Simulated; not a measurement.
# Mg2Se2O6, r2SCAN: a self-consistent calculation at fixed positions

Program: an electronic-structure code (development build), plane waves with its own PAW datasets. The cell is a known structure type with other elements put in, at an estimated volume, with no exact symmetry. It was generated, and needn't be a real material.

## Input

Lengths are in Å, energies in eV and positions fractional. Keys for the starting density, mixing and convergence are left out.

```yaml
crystal:
  lattice:
    - [5.19811568, 0.02247297, -0.01143748]
    - [-2.57959585, 4.47266546, -0.01394622]
    - [-2.60491831, 1.45887902, 5.59829211]
  atoms:
    - { symbol: Mg, position: [0.988812, 0.006974, 0.987382] }
    - { symbol: Mg, position: [0.506263, 0.491923, 0.505812] }
    - { symbol: Se, position: [0.24065, 0.734928, 0.752875] }
    - { symbol: Se, position: [0.741764, 0.252484, 0.240273] }
    - { symbol: O, position: [0.512008, 0.759281, 0.734701] }
    - { symbol: O, position: [0.266382, 0.044199, 0.737765] }
    - { symbol: O, position: [0.969489, 0.470878, 0.755749] }
    - { symbol: O, position: [0.464293, 0.266292, 0.245327] }
    - { symbol: O, position: [0.743719, 0.969194, 0.264058] }
    - { symbol: O, position: [0.016603, 0.516501, 0.255519] }
kpoints:
  mp_grid: { grid: [4, 4, 3], shift: [0.5, 0.0, 0.0] }
magnetization:
  spin_polarized: false
scf:
  occupations: { method: methfessel_paxton, width: 0.0967 }
  lower_state_search: "off"
hamiltonian:
  pseudopotentials: { kind: paw }
  xc: r2scan
basis:
  ecutwfc: 500
```

## Result

- Free energy: -18199.1641 eV per cell, -1819.9164 eV per atom (its zero depends on the PAW datasets)
- Energy extrapolated to zero smearing: -18199.1651 eV per cell
- Valence electrons: 88
- k-points at the start of the run: 24
- Spin: not polarised

Electrons near each atom are the smooth valence density's integral over a sphere (radii in Å: Mg 1.40, Se 1.40, O 0.95). The spheres may overlap, only waves up to 11 Å⁻¹ are summed, and the values aren't ionic charges.

| Atom | Electrons |
|---|---|
| Mg 1 | 8.63 |
| Mg 2 | 8.80 |
| Se 3 | 20.84 |
| Se 4 | 20.73 |
| O 5 | 6.32 |
| O 6 | 6.07 |
| O 7 | 6.35 |
| O 8 | 6.09 |
| O 9 | 6.27 |
| O 10 | 6.30 |

Long-wave Fourier components of the smooth valence density, as the integral over the cell of the density times exp(-iG·r), in electrons:

| h k l | d, Å | Re | Im |
|---|---|---|---|
| 0 0 1 | 5.599 | -0.02 | 0.99 |
| 1 0 0 | 4.350 | -0.88 | 0.54 |
| 0 1 0 | 4.341 | -1.96 | -1.67 |
| 1 -1 -1 | 4.328 | -0.19 | 1.50 |
| 1 0 -1 | 3.990 | -15.9 | -0.50 |
| 1 -1 0 | 3.954 | -16.0 | -0.01 |
| 0 1 1 | 3.941 | -16.2 | -0.98 |
| 0 1 -1 | 3.078 | 40.2 | -1.21 |
| 1 -1 -2 | 3.063 | 42.3 | -0.46 |
| 1 0 1 | 3.062 | 42.0 | 1.66 |
| 0 0 2 | 2.800 | -31.9 | -0.65 |
| 1 0 -2 | 2.706 | -0.07 | -2.30 |
| 1 -1 1 | 2.688 | -2.16 | 0.33 |
| 0 1 2 | 2.677 | -0.14 | 1.06 |

This state isn't known to be the ground state.
